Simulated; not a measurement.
# I6Tl2Pb2, r2SCAN: a self-consistent calculation at fixed positions

Program: an electronic-structure code (development build), plane waves with its own PAW datasets. The cell is strained, with displaced atoms. It was generated, and needn't be a real material.

## Input

Lengths are in Å, energies in eV and positions fractional. Keys for the starting density, mixing and convergence are left out.

```yaml
crystal:
  lattice:
    - [4.475247, -0.02875, 0.099251]
    - [2.283888, -7.310919, 0.090742]
    - [-0.254448, 0.065504, -11.888274]
  atoms:
    - { symbol: I, position: [0.971211, 0.192538, 0.720592] }
    - { symbol: I, position: [0.137784, 0.802778, 0.23511] }
    - { symbol: Tl, position: [0.292567, 0.472521, 0.765444] }
    - { symbol: Tl, position: [0.926877, 0.489885, 0.272494] }
    - { symbol: I, position: [0.616385, 0.697359, 0.939558] }
    - { symbol: I, position: [0.388575, 0.324874, 0.435869] }
    - { symbol: I, position: [0.329087, 0.275481, 0.059741] }
    - { symbol: I, position: [0.656358, 0.74236, 0.560592] }
    - { symbol: Pb, position: [0.057478, 0.009916, 0.003606] }
    - { symbol: Pb, position: [0.946071, 0.020373, 0.501595] }
kpoints:
  mp_grid: { grid: [4, 3, 2], shift: [0.0, 0.0, 0.0] }
magnetization:
  spin_polarized: false
scf:
  occupations: { method: fermi_dirac }
  lower_state_search: "off"
hamiltonian:
  pseudopotentials: { kind: paw }
  xc: r2scan
basis:
  ecutwfc: 500
```

## Result

- Free energy: -91932.5003 eV per cell, -9193.2500 eV per atom (its zero depends on the PAW datasets)
- Energy extrapolated to zero smearing: -91932.5003 eV per cell
- Valence electrons: 156
- k-points at the start of the run: 14
- Spin: not polarised

Electrons near each atom are the smooth valence density's integral over a sphere (radii in Å: I 1.40, Tl 1.40, Pb 1.40). The spheres may overlap, only waves up to 11 Å⁻¹ are summed, and the values aren't ionic charges.

| Atom | Electrons |
|---|---|
| I 1 | 15.16 |
| I 2 | 15.13 |
| Tl 3 | 11.21 |
| Tl 4 | 11.30 |
| I 5 | 15.12 |
| I 6 | 15.18 |
| I 7 | 15.16 |
| I 8 | 15.12 |
| Pb 9 | 11.92 |
| Pb 10 | 11.92 |

Long-wave Fourier components of the smooth valence density, as the integral over the cell of the density times exp(-iG·r), in electrons:

| h k l | d, Å | Re | Im |
|---|---|---|---|
| 0 0 1 | 11.879 | -1.85 | -0.61 |
| 0 1 0 | 7.296 | -3.05 | -3.68 |
| 0 1 -1 | 6.247 | -7.27 | 0.69 |
| 0 1 1 | 6.187 | 7.67 | 4.17 |
| 0 0 2 | 5.940 | 16.0 | -3.13 |
| 0 1 -2 | 4.630 | 22.5 | 13.6 |
| 0 1 2 | 4.582 | 19.1 | -12.6 |
| 1 1 0 | 4.290 | 1.54 | -2.96 |
| 1 0 0 | 4.261 | 12.4 | -12.6 |
| 1 1 -1 | 4.095 | -17.7 | -12.2 |
| 1 0 -1 | 4.060 | 11.6 | -7.46 |
| 1 1 1 | 3.979 | 14.8 | -7.50 |
| 1 0 1 | 3.963 | -15.1 | -20.0 |
| 0 0 3 | 3.960 | 5.14 | 0.38 |

This state isn't known to be the ground state.
